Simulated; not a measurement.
# Zn4C4N8, PBE: a self-consistent calculation at fixed positions

Program: an electronic-structure code (development build), plane waves with its own PAW datasets. The cell is strained, with displaced atoms. It was generated, and needn't be a real material.

## Input

Lengths are in Å, energies in eV and positions fractional. Keys for the starting density, mixing and convergence are left out.

```yaml
crystal:
  lattice:
    - [-0.028522, -0.069912, 5.476346]
    - [4.425891, -4.455011, 2.771712]
    - [4.431344, 4.431942, -2.817936]
  atoms:
    - { symbol: Zn, position: [0.387337, 0.701164, 0.210976] }
    - { symbol: Zn, position: [0.910915, 0.209949, 0.29427] }
    - { symbol: Zn, position: [0.868027, 0.302174, 0.788887] }
    - { symbol: Zn, position: [0.83268, 0.791127, 0.701933] }
    - { symbol: C, position: [0.436756, 0.686048, 0.817862] }
    - { symbol: C, position: [0.87595, 0.815665, 0.314773] }
    - { symbol: C, position: [0.298675, 0.320792, 0.171158] }
    - { symbol: C, position: [0.381345, 0.178932, 0.680716] }
    - { symbol: "N", position: [0.24464, 0.735611, 0.889564] }
    - { symbol: "N", position: [0.025677, 0.872386, 0.269316] }
    - { symbol: "N", position: [0.097598, 0.266706, 0.116036] }
    - { symbol: "N", position: [0.653413, 0.119389, 0.755676] }
    - { symbol: "N", position: [0.502307, 0.378684, 0.231907] }
    - { symbol: "N", position: [0.720907, 0.76369, 0.377797] }
    - { symbol: "N", position: [0.645514, 0.616497, 0.763125] }
    - { symbol: "N", position: [0.100937, 0.228364, 0.60727] }
kpoints:
  mp_grid: { grid: [4, 3, 3], shift: [0.5, 0.5, 0.0] }
magnetization:
  spin_polarized: false
scf:
  occupations: { method: fermi_dirac }
  lower_state_search: "off"
hamiltonian:
  pseudopotentials: { kind: paw }
  xc: pbe
basis:
  ecutwfc: 420
```

## Result

- Free energy: -17352.2063 eV per cell, -1084.5129 eV per atom (its zero depends on the PAW datasets)
- Energy extrapolated to zero smearing: -17352.2063 eV per cell
- Valence electrons: 104
- k-points at the start of the run: 18
- Spin: not polarised

Electrons near each atom are the smooth valence density's integral over a sphere (radii in Å: Zn 1.40, C 1.06, N 1.02). The spheres may overlap, only waves up to 11 Å⁻¹ are summed, and the values aren't ionic charges.

| Atom | Electrons |
|---|---|
| Zn 1 | 11.81 |
| Zn 2 | 11.67 |
| Zn 3 | 11.70 |
| Zn 4 | 11.57 |
| C 5 | 5.15 |
| C 6 | 5.17 |
| C 7 | 5.40 |
| C 8 | 4.88 |
| N 9 | 5.33 |
| N 10 | 5.40 |
| N 11 | 5.42 |
| N 12 | 5.29 |
| N 13 | 5.41 |
| N 14 | 5.31 |
| N 15 | 5.34 |
| N 16 | 5.22 |

Long-wave Fourier components of the smooth valence density, as the integral over the cell of the density times exp(-iG·r), in electrons:

| h k l | d, Å | Re | Im |
|---|---|---|---|
| 0 1 0 | 6.265 | -1.32 | 0.27 |
| 0 0 1 | 6.231 | -0.12 | -0.46 |
| 1 1 -1 | 4.705 | 10.3 | 11.0 |
| 1 0 -1 | 4.679 | 10.1 | -11.8 |
| 1 1 0 | 4.635 | 11.6 | -11.6 |
| 1 0 0 | 4.598 | 10.1 | 12.2 |
| 0 1 1 | 4.428 | -6.95 | -0.30 |
| 0 1 -1 | 4.407 | -7.29 | -0.76 |
| 1 1 -2 | 3.239 | -18.6 | -9.60 |
| 1 0 -2 | 3.235 | 10.0 | -19.3 |
| 1 2 -1 | 3.234 | 9.85 | 19.6 |
| 1 2 0 | 3.215 | -18.5 | 8.84 |
| 1 -1 -1 | 3.208 | -19.6 | 9.53 |
| 1 -1 0 | 3.178 | 8.28 | 18.5 |

This state isn't known to be the ground state.
